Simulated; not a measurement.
# I4Nb4Se4, r2SCAN: a self-consistent calculation at fixed positions

Program: an electronic-structure code (development build), plane waves with its own PAW datasets. The cell is strained, with displaced atoms. It was generated, and needn't be a real material.

## Input

Lengths are in Å, energies in eV and positions fractional. Keys for the starting density, mixing and convergence are left out.

```yaml
crystal:
  lattice:
    - [-0.048843, 5.26388, 5.410975]
    - [5.212012, -0.157179, 5.519311]
    - [5.079608, 5.239812, -0.024775]
  atoms:
    - { symbol: I, position: [0.108141, 0.147111, 0.150435] }
    - { symbol: I, position: [0.597397, 0.149304, 0.136566] }
    - { symbol: I, position: [0.131915, 0.118967, 0.616279] }
    - { symbol: I, position: [0.140236, 0.5788, 0.154172] }
    - { symbol: Nb, position: [0.415876, 0.393523, 0.388837] }
    - { symbol: Nb, position: [0.762022, 0.414076, 0.416328] }
    - { symbol: Nb, position: [0.405246, 0.413989, 0.766011] }
    - { symbol: Nb, position: [0.38105, 0.773842, 0.406949] }
    - { symbol: Se, position: [0.64085, 0.651981, 0.619561] }
    - { symbol: Se, position: [0.068295, 0.646188, 0.662409] }
    - { symbol: Se, position: [0.648203, 0.634376, 0.11148] }
    - { symbol: Se, position: [0.618156, 0.112336, 0.634164] }
kpoints:
  mp_grid: { grid: [3, 3, 3], shift: [0.0, 0.0, 0.5] }
magnetization:
  spin_polarized: false
scf:
  occupations: { method: methfessel_paxton, width: 0.0643 }
  lower_state_search: "off"
hamiltonian:
  pseudopotentials: { kind: paw }
  xc: r2scan
basis:
  ecutwfc: 500
```

## Result

- Free energy: -70286.3490 eV per cell, -5857.1958 eV per atom (its zero depends on the PAW datasets)
- Energy extrapolated to zero smearing: -70286.3496 eV per cell
- Valence electrons: 184
- k-points at the start of the run: 14
- Spin: not polarised

Electrons near each atom are the smooth valence density's integral over a sphere (radii in Å: I 1.40, Nb 1.40, Se 1.40). The spheres may overlap, only waves up to 11 Å⁻¹ are summed, and the values aren't ionic charges.

| Atom | Electrons |
|---|---|
| I 1 | 15.19 |
| I 2 | 15.24 |
| I 3 | 15.17 |
| I 4 | 15.23 |
| Nb 5 | 11.60 |
| Nb 6 | 11.78 |
| Nb 7 | 11.63 |
| Nb 8 | 11.57 |
| Se 9 | 15.20 |
| Se 10 | 15.17 |
| Se 11 | 15.45 |
| Se 12 | 15.40 |

Long-wave Fourier components of the smooth valence density, as its integral over the cell times exp(-iG·r), in electrons:

| h k l | d, Å | Re | Im |
|---|---|---|---|
| 0 1 0 | 6.299 | -26.0 | -9.31 |
| 1 0 0 | 6.135 | -22.0 | -4.66 |
| 0 0 1 | 6.088 | -26.7 | -9.34 |
| 1 1 1 | 6.054 | -24.8 | 6.03 |
| 1 1 0 | 5.476 | 3.94 | 1.34 |
| 1 0 1 | 5.327 | 7.31 | 1.71 |
| 0 1 1 | 5.168 | -1.76 | 2.36 |
| 0 1 -1 | 3.865 | 7.70 | -6.85 |
| 1 2 1 | 3.787 | 7.38 | -4.83 |
| 1 -1 0 | 3.774 | 7.96 | -5.33 |
| 2 1 1 | 3.773 | 5.96 | -1.07 |
| 1 0 -1 | 3.730 | 8.73 | -2.58 |
| 1 1 2 | 3.647 | 5.01 | -1.86 |
| 1 2 0 | 3.323 | 12.1 | -14.9 |

This state isn't known to be the ground state.
